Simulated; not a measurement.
# Lu6MoTa2, PBE0: a self-consistent calculation at fixed positions

Program: an electronic-structure code (development build), plane waves with its own PAW datasets. The cell is a known structure type with other elements put in, then strained and with its atoms displaced. It was generated, and needn't be a real material.

## Input

Lengths are in Å, energies in eV and positions fractional. Keys for the starting density, mixing and convergence are left out.

```yaml
crystal:
  lattice:
    - [3.8369, 6.681354, -0.018141]
    - [-3.840443, 6.683399, -0.003947]
    - [-0.007626, -0.006851, 4.127422]
  atoms:
    - { symbol: Lu, position: [0.241998, 0.769157, 0.967227] }
    - { symbol: Lu, position: [0.7666, 0.001288, 0.974739] }
    - { symbol: Lu, position: [0.01775, 0.221861, 0.045528] }
    - { symbol: Mo, position: [0.993859, 0.992941, 0.483486] }
    - { symbol: Lu, position: [0.59163, 0.398199, 0.500609] }
    - { symbol: Lu, position: [0.428727, 0.951645, 0.494329] }
    - { symbol: Lu, position: [0.995593, 0.607812, 0.517029] }
    - { symbol: Ta, position: [0.371271, 0.304419, 0.995019] }
    - { symbol: Ta, position: [0.653761, 0.671175, 0.986571] }
kpoints:
  mp_grid: { grid: [2, 2, 3], shift: [0, 0, 0] }
magnetization:
  spin_polarized: false
scf:
  occupations: { method: fermi_dirac, width: 0.1059 }
hamiltonian:
  pseudopotentials: { kind: paw }
  xc: pbe0
basis:
  ecutwfc: 420
```

## Result

The hybrid ran on the mesh above. Its free energy and density were then corrected to a 3×3×4 mesh, by adding the change that a PBE run showed between the two meshes.

- Free energy: -113190.8884 eV per cell, -12576.7654 eV per atom (its zero depends on the PAW datasets)
- Valence electrons: 190
- k-points at the start of the run: 8
- Spin: not polarised

Electrons near each atom are the smooth valence density's integral over a sphere (radii in Å: Lu 1.40, Mo 1.40, Ta 1.40). The spheres may overlap, only waves up to 11 Å⁻¹ are summed, and the values aren't ionic charges.

| Atom | Electrons |
|---|---|
| Lu 1 | 23.19 |
| Lu 2 | 23.25 |
| Lu 3 | 23.08 |
| Mo 4 | 13.09 |
| Lu 5 | 22.95 |
| Lu 6 | 23.01 |
| Lu 7 | 22.85 |
| Ta 8 | 11.07 |
| Ta 9 | 11.20 |

Long-wave Fourier components of the smooth valence density, as its integral over the cell times exp(-iG·r), in electrons:

| h k l | d, Å | Re | Im |
|---|---|---|---|
| 1 1 0 | 6.682 | 17.0 | -0.99 |
| 0 1 0 | 6.659 | 18.6 | 7.41 |
| 1 0 0 | 6.655 | 7.53 | 2.15 |
| 0 0 1 | 4.127 | 6.17 | 3.11 |
| 1 2 0 | 3.854 | -6.18 | -12.2 |
| 2 1 0 | 3.852 | -20.1 | 4.16 |
| 1 -1 0 | 3.839 | -13.4 | -1.45 |
| 1 1 -1 | 3.517 | 24.6 | -2.60 |
| 1 0 -1 | 3.515 | 16.4 | -0.41 |
| 0 1 1 | 3.511 | 10.0 | -7.67 |
| 1 1 1 | 3.506 | 6.24 | 0.23 |
| 0 1 -1 | 3.506 | 30.6 | -5.48 |
| 1 0 1 | 3.500 | 15.6 | -7.77 |
| 2 2 0 | 3.341 | 6.26 | 3.61 |

This state isn't known to be the ground state.
